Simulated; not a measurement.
# Cs2Tm2S4, PBE: a self-consistent calculation at fixed positions

Program: an electronic-structure code (development build), plane waves with its own PAW datasets. The cell is a known structure type with other elements put in, then strained and with its atoms displaced. It was generated, and needn't be a real material.

## Input

Lengths are in Å, energies in eV and positions fractional. Keys for the starting density, mixing and convergence are left out.

```yaml
crystal:
  lattice:
    - [2.052508, 3.502185, 0.045056]
    - [-1.990536, 3.466406, 0.002488]
    - [0.165668, 0.106828, 16.003183]
  atoms:
    - { symbol: Cs, position: [0.246833, 0.382796, 0.237615] }
    - { symbol: Cs, position: [0.618969, 0.688556, 0.754954] }
    - { symbol: Tm, position: [0.027135, 0.011932, 0.001426] }
    - { symbol: Tm, position: [0.010091, 0.017029, 0.48652] }
    - { symbol: S, position: [0.293926, 0.374772, 0.600073] }
    - { symbol: S, position: [0.660104, 0.658333, 0.09194] }
    - { symbol: S, position: [0.283134, 0.369139, 0.901413] }
    - { symbol: S, position: [0.684832, 0.664405, 0.385532] }
kpoints:
  mp_grid: { grid: [5, 5, 2], shift: [0.0, 0.0, 0.0] }
magnetization:
  spin_polarized: false
scf:
  occupations: { method: fermi_dirac }
  lower_state_search: "off"
hamiltonian:
  pseudopotentials: { kind: paw }
  xc: pbe
basis:
  ecutwfc: 420
```

## Result

- Free energy: -40784.5284 eV per cell, -5098.0660 eV per atom (its zero depends on the PAW datasets)
- Energy extrapolated to zero smearing: -40784.0922 eV per cell
- Valence electrons: 88
- k-points at the start of the run: 26
- Spin: not polarised

Electrons near each atom are the smooth valence density's integral over a sphere (radii in Å: Cs 1.40, Tm 1.40, S 1.32). The spheres may overlap, only waves up to 11 Å⁻¹ are summed, and the values aren't ionic charges.

| Atom | Electrons |
|---|---|
| Cs 1 | 6.75 |
| Cs 2 | 6.73 |
| Tm 3 | 20.80 |
| Tm 4 | 20.68 |
| S 5 | 5.22 |
| S 6 | 5.38 |
| S 7 | 5.33 |
| S 8 | 5.32 |

Long-wave Fourier components of the smooth valence density, as its integral over the cell times exp(-iG·r), in electrons:

| h k l | d, Å | Re | Im |
|---|---|---|---|
| 0 0 1 | 15.999 | 1.55 | -2.30 |
| 0 0 2 | 8.000 | 34.0 | 2.91 |
| 0 0 3 | 5.333 | 0.71 | -5.18 |
| 0 0 4 | 4.000 | 31.2 | 4.43 |
| 1 0 0 | 3.523 | 26.1 | -5.85 |
| 1 1 0 | 3.484 | 22.1 | -7.97 |
| 0 1 0 | 3.470 | 21.1 | -1.19 |
| 1 0 1 | 3.459 | 0.17 | -5.59 |
| 1 0 -1 | 3.423 | -1.29 | 1.47 |
| 1 1 1 | 3.413 | -0.98 | -2.09 |
| 0 1 -1 | 3.399 | -0.23 | 1.28 |
| 1 1 -1 | 3.395 | 0.18 | -1.43 |
| 0 1 1 | 3.383 | -0.47 | -0.22 |
| 1 0 2 | 3.254 | 32.7 | -0.39 |

This state isn't known to be the ground state.
